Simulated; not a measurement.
# AgO2In, PBE: a self-consistent calculation at fixed positions

Program: an electronic-structure code (development build), plane waves with its own PAW datasets. The cell is strained, with displaced atoms. It was generated, and needn't be a real material.

## Input

Lengths are in Å, energies in eV and positions fractional. Keys for the starting density, mixing and convergence are left out.

```yaml
crystal:
  lattice:
    - [1.558733, 2.780089, -0.0195]
    - [-1.630863, 2.821733, 0.054253]
    - [-0.117588, -1.828742, 6.200278]
  atoms:
    - { symbol: Ag, position: [0.99727, 0.00459, 0.981012] }
    - { symbol: O, position: [0.152391, 0.064573, 0.338507] }
    - { symbol: O, position: [0.926506, 0.889587, 0.697257] }
    - { symbol: In, position: [0.46474, 0.475808, 0.499905] }
kpoints:
  mp_grid: { grid: [7, 6, 3], shift: [0.5, 0.0, 0.5] }
magnetization:
  spin_polarized: false
scf:
  occupations: { method: fermi_dirac }
  lower_state_search: "off"
hamiltonian:
  pseudopotentials: { kind: paw }
  xc: pbe
basis:
  ecutwfc: 420
```

## Result

- Free energy: -14321.0790 eV per cell, -3580.2698 eV per atom (its zero depends on the PAW datasets)
- Energy extrapolated to zero smearing: -14321.0774 eV per cell
- Valence electrons: 44
- k-points at the start of the run: 64
- Spin: not polarised

Electrons near each atom are the smooth valence density's integral over a sphere (radii in Å: Ag 1.40, O 0.95, In 1.40). The spheres may overlap, only waves up to 11 Å⁻¹ are summed, and the values aren't ionic charges.

| Atom | Electrons |
|---|---|
| Ag 1 | 18.53 |
| O 2 | 5.73 |
| O 3 | 5.84 |
| In 4 | 11.86 |

Long-wave Fourier components of the smooth valence density, as the integral over the cell of the density times exp(-iG·r), in electrons:

| h k l | d, Å | Re | Im |
|---|---|---|---|
| 0 0 1 | 6.207 | 1.06 | 2.57 |
| 0 0 2 | 3.103 | 14.8 | 4.36 |
| 0 1 0 | 2.788 | 12.1 | -0.36 |
| 1 1 -1 | 2.764 | 11.4 | -4.02 |
| 1 0 0 | 2.697 | 11.0 | -2.85 |
| 1 1 0 | 2.690 | 20.4 | 2.07 |
| 1 0 -1 | 2.652 | 20.0 | 0.01 |
| 0 1 -1 | 2.648 | 18.7 | -0.43 |
| 0 1 1 | 2.450 | 10.3 | 1.70 |
| 1 1 -2 | 2.387 | 8.73 | -1.19 |
| 1 0 1 | 2.327 | 9.48 | 5.01 |
| 1 1 1 | 2.251 | -2.42 | 0.46 |
| 1 0 -2 | 2.243 | -2.94 | -3.19 |
| 0 1 -2 | 2.190 | -2.34 | -5.62 |

This state isn't known to be the ground state.
